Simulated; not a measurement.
# Ba3In2Cl2O5, PBE: a self-consistent calculation at fixed positions

Program: an electronic-structure code (development build), plane waves with its own PAW datasets. The cell is strained, with displaced atoms. It was generated, and needn't be a real material.

## Input

Lengths are in Å, energies in eV and positions fractional. Keys for the starting density, mixing and convergence are left out.

```yaml
crystal:
  lattice:
    - [-0.125058, 4.255382, -0.050814]
    - [4.167648, -0.125058, -0.016728]
    - [2.070518, 2.214687, -12.596611]
  atoms:
    - { symbol: Ba, position: [0.503822, 0.519433, 0.00265] }
    - { symbol: Ba, position: [0.333295, 0.347878, 0.336141] }
    - { symbol: Ba, position: [0.685167, 0.677462, 0.685306] }
    - { symbol: In, position: [0.106817, 0.059734, 0.834046] }
    - { symbol: In, position: [0.868298, 0.934197, 0.176505] }
    - { symbol: Cl, position: [0.229295, 0.187338, 0.594445] }
    - { symbol: Cl, position: [0.79266, 0.767088, 0.411128] }
    - { symbol: O, position: [0.588606, 0.099154, 0.816605] }
    - { symbol: O, position: [0.104248, 0.634221, 0.819291] }
    - { symbol: O, position: [0.405458, 0.920983, 0.202028] }
    - { symbol: O, position: [0.890115, 0.384011, 0.194963] }
    - { symbol: O, position: [0.964733, 0.993701, 0.0053] }
kpoints:
  mp_grid: { grid: [4, 5, 2], shift: [0.0, 0.0, 0.0] }
magnetization:
  spin_polarized: false
scf:
  occupations: { method: fermi_dirac, width: 0.0759 }
  lower_state_search: "off"
hamiltonian:
  pseudopotentials: { kind: paw }
  xc: pbe
basis:
  ecutwfc: 420
```

## Result

- Free energy: -34052.3728 eV per cell, -2837.6977 eV per atom (its zero depends on the PAW datasets)
- Energy extrapolated to zero smearing: -34052.3728 eV per cell
- Valence electrons: 100
- k-points at the start of the run: 22
- Spin: not polarised

Electrons near each atom are the smooth valence density's integral over a sphere (radii in Å: Ba 1.40, In 1.40, Cl 1.28, O 0.95). The spheres may overlap, only waves up to 11 Å⁻¹ are summed, and the values aren't ionic charges.

| Atom | Electrons |
|---|---|
| Ba 1 | 7.33 |
| Ba 2 | 7.43 |
| Ba 3 | 7.43 |
| In 4 | 12.08 |
| In 5 | 11.95 |
| Cl 6 | 6.26 |
| Cl 7 | 6.28 |
| O 8 | 5.68 |
| O 9 | 5.77 |
| O 10 | 5.69 |
| O 11 | 5.70 |
| O 12 | 5.64 |

Long-wave Fourier components of the smooth valence density, as its integral over the cell times exp(-iG·r), in electrons:

| h k l | d, Å | Re | Im |
|---|---|---|---|
| 0 0 1 | 12.560 | 16.0 | -0.47 |
| 0 0 2 | 6.280 | -19.5 | 2.92 |
| 1 0 1 | 4.206 | 15.5 | 2.63 |
| 0 0 3 | 4.187 | -14.6 | 1.75 |
| 1 0 0 | 4.173 | 9.88 | 2.51 |
| 0 1 1 | 4.112 | 10.5 | 1.80 |
| 0 1 0 | 4.100 | 15.5 | 1.84 |
| 1 0 2 | 3.826 | 6.90 | -0.15 |
| 1 0 -1 | 3.752 | -1.53 | 1.26 |
| 0 1 2 | 3.740 | -3.39 | -1.56 |
| 0 1 -1 | 3.714 | 7.05 | -0.29 |
| 1 0 3 | 3.284 | -6.09 | 0.39 |
| 0 1 3 | 3.219 | -9.75 | 3.68 |
| 1 0 -2 | 3.206 | -10.5 | -1.14 |

This state isn't known to be the ground state.
